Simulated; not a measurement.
# PPt, HSE06: a self-consistent calculation at fixed positions

Program: an electronic-structure code (development build), plane waves with its own PAW datasets. The cell is a known structure type with other elements put in, at an estimated volume. It was generated, and needn't be a real material.

## Input

Lengths are in Å, energies in eV and positions fractional. Keys for the starting density, mixing and convergence are left out.

```yaml
crystal:
  lattice:
    - [0.0, 2.566849, 2.566849]
    - [2.566849, 0.0, 2.566849]
    - [2.566849, 2.566849, 0.0]
  atoms:
    - { symbol: P, position: [0.0, 0.0, 0.0] }
    - { symbol: Pt, position: [0.5, 0.5, 0.5] }
kpoints:
  mp_grid: { grid: [4, 4, 4], shift: [0, 0, 0] }
magnetization:
  spin_polarized: false
scf:
  occupations: { method: cold, width: 0.1791 }
hamiltonian:
  pseudopotentials: { kind: paw }
  xc: hse06
basis:
  ecutwfc: 420
```

## Result

The hybrid ran on the mesh above. Its free energy and density were then corrected to a 6×6×6 mesh, by adding the change that a PBE run showed between the two meshes.

- Free energy: -13281.5267 eV per cell, -6640.7634 eV per atom (its zero depends on the PAW datasets)
- Valence electrons: 23
- k-points at the start of the run: 8
- Spin: not polarised

Electrons near each atom are the smooth valence density's integral over a sphere (radii in Å: P 1.39, Pt 1.40). The spheres may overlap, only waves up to 11 Å⁻¹ are summed, and the values aren't ionic charges.

| Atom | Electrons |
|---|---|
| P 1 | 4.53 |
| Pt 2 | 17.03 |

Long-wave Fourier components of the smooth valence density, as its integral over the cell times exp(-iG·r), in electrons:

| h k l | d, Å | Re | Im |
|---|---|---|---|
| 0 0 1 | 2.964 | -9.10 | 0.00 |
| 0 1 0 | 2.964 | -9.10 | 0.00 |
| 1 0 0 | 2.964 | -9.10 | 0.00 |
| 1 1 1 | 2.964 | -9.10 | 0.00 |
| 0 1 1 | 2.567 | 10.3 | 0.00 |
| 1 0 1 | 2.567 | 10.3 | 0.00 |
| 1 1 0 | 2.567 | 10.3 | 0.00 |
| 0 1 -1 | 1.815 | 5.36 | 0.00 |
| 1 0 -1 | 1.815 | 5.36 | 0.00 |
| 1 1 2 | 1.815 | 5.36 | 0.00 |
| 1 -1 0 | 1.815 | 5.36 | 0.00 |
| 1 2 1 | 1.815 | 5.36 | 0.00 |
| 2 1 1 | 1.815 | 5.36 | 0.00 |
| 0 1 2 | 1.548 | -3.78 | 0.00 |

This state isn't known to be the ground state.
